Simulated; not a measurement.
# Ag3Bi3Se6, r2SCAN: a self-consistent calculation at fixed positions

Program: an electronic-structure code (development build), plane waves with its own PAW datasets. The cell is a known structure type with other elements put in, then strained and with its atoms displaced. It was generated, and needn't be a real material.

## Input

Lengths are in Å, energies in eV and positions fractional. Keys for the starting density, mixing and convergence are left out.

```yaml
crystal:
  lattice:
    - [1.958591, 3.528732, 0.04275]
    - [-2.149666, 3.63905, -0.062752]
    - [0.49407, -0.054079, 20.471203]
  atoms:
    - { symbol: Ag, position: [0.96016, 0.987629, 0.99922] }
    - { symbol: Ag, position: [0.345057, 0.299063, 0.667433] }
    - { symbol: Ag, position: [0.750419, 0.634566, 0.332163] }
    - { symbol: Bi, position: [0.03181, 0.008577, 0.501159] }
    - { symbol: Bi, position: [0.335121, 0.357763, 0.169178] }
    - { symbol: Bi, position: [0.656282, 0.664772, 0.83861] }
    - { symbol: Se, position: [0.980179, 0.004158, 0.257659] }
    - { symbol: Se, position: [0.976404, 0.016078, 0.749598] }
    - { symbol: Se, position: [0.350197, 0.30428, 0.920235] }
    - { symbol: Se, position: [0.677343, 0.637682, 0.071138] }
    - { symbol: Se, position: [0.312254, 0.342771, 0.402322] }
    - { symbol: Se, position: [0.617882, 0.686646, 0.595758] }
kpoints:
  mp_grid: { grid: [5, 5, 1], shift: [0.0, 0.5, 0.0] }
magnetization:
  spin_polarized: false
scf:
  occupations: { method: methfessel_paxton, width: 0.0166 }
  lower_state_search: "off"
hamiltonian:
  pseudopotentials: { kind: paw }
  xc: r2scan
basis:
  ecutwfc: 500
```

## Result

- Free energy: -92916.8202 eV per cell, -7743.0684 eV per atom (its zero depends on the PAW datasets)
- Energy extrapolated to zero smearing: -92916.8202 eV per cell
- Valence electrons: 198
- k-points at the start of the run: 13
- Spin: not polarised

Electrons near each atom are the smooth valence density's integral over a sphere (radii in Å: Ag 1.40, Bi 1.40, Se 1.40). The spheres may overlap, only waves up to 11 Å⁻¹ are summed, and the values aren't ionic charges.

| Atom | Electrons |
|---|---|
| Ag 1 | 17.94 |
| Ag 2 | 17.93 |
| Ag 3 | 18.04 |
| Bi 4 | 12.58 |
| Bi 5 | 12.59 |
| Bi 6 | 12.63 |
| Se 7 | 15.00 |
| Se 8 | 14.96 |
| Se 9 | 15.03 |
| Se 10 | 14.95 |
| Se 11 | 15.00 |
| Se 12 | 14.97 |

Long-wave Fourier components of the smooth valence density, as the integral over the cell of the density times exp(-iG·r), in electrons:

| h k l | d, Å | Re | Im |
|---|---|---|---|
| 0 0 1 | 20.452 | 1.79 | 0.44 |
| 0 0 2 | 10.226 | -2.02 | 3.09 |
| 0 0 3 | 6.817 | 27.6 | 2.80 |
| 0 0 4 | 5.113 | -2.30 | -2.89 |
| 0 0 5 | 4.090 | 2.48 | -1.88 |
| 0 1 0 | 3.643 | 0.07 | -4.29 |
| 0 1 -1 | 3.615 | -1.72 | -7.11 |
| 1 1 0 | 3.580 | -2.63 | 3.62 |
| 0 1 1 | 3.558 | 10.5 | 9.26 |
| 1 1 -1 | 3.528 | 8.28 | 3.86 |
| 1 1 1 | 3.524 | 8.24 | 7.29 |
| 0 1 -2 | 3.482 | -2.69 | 5.75 |
| 1 0 0 | 3.479 | 2.96 | 5.14 |
| 1 0 1 | 3.453 | 10.1 | -2.71 |

This state isn't known to be the ground state.
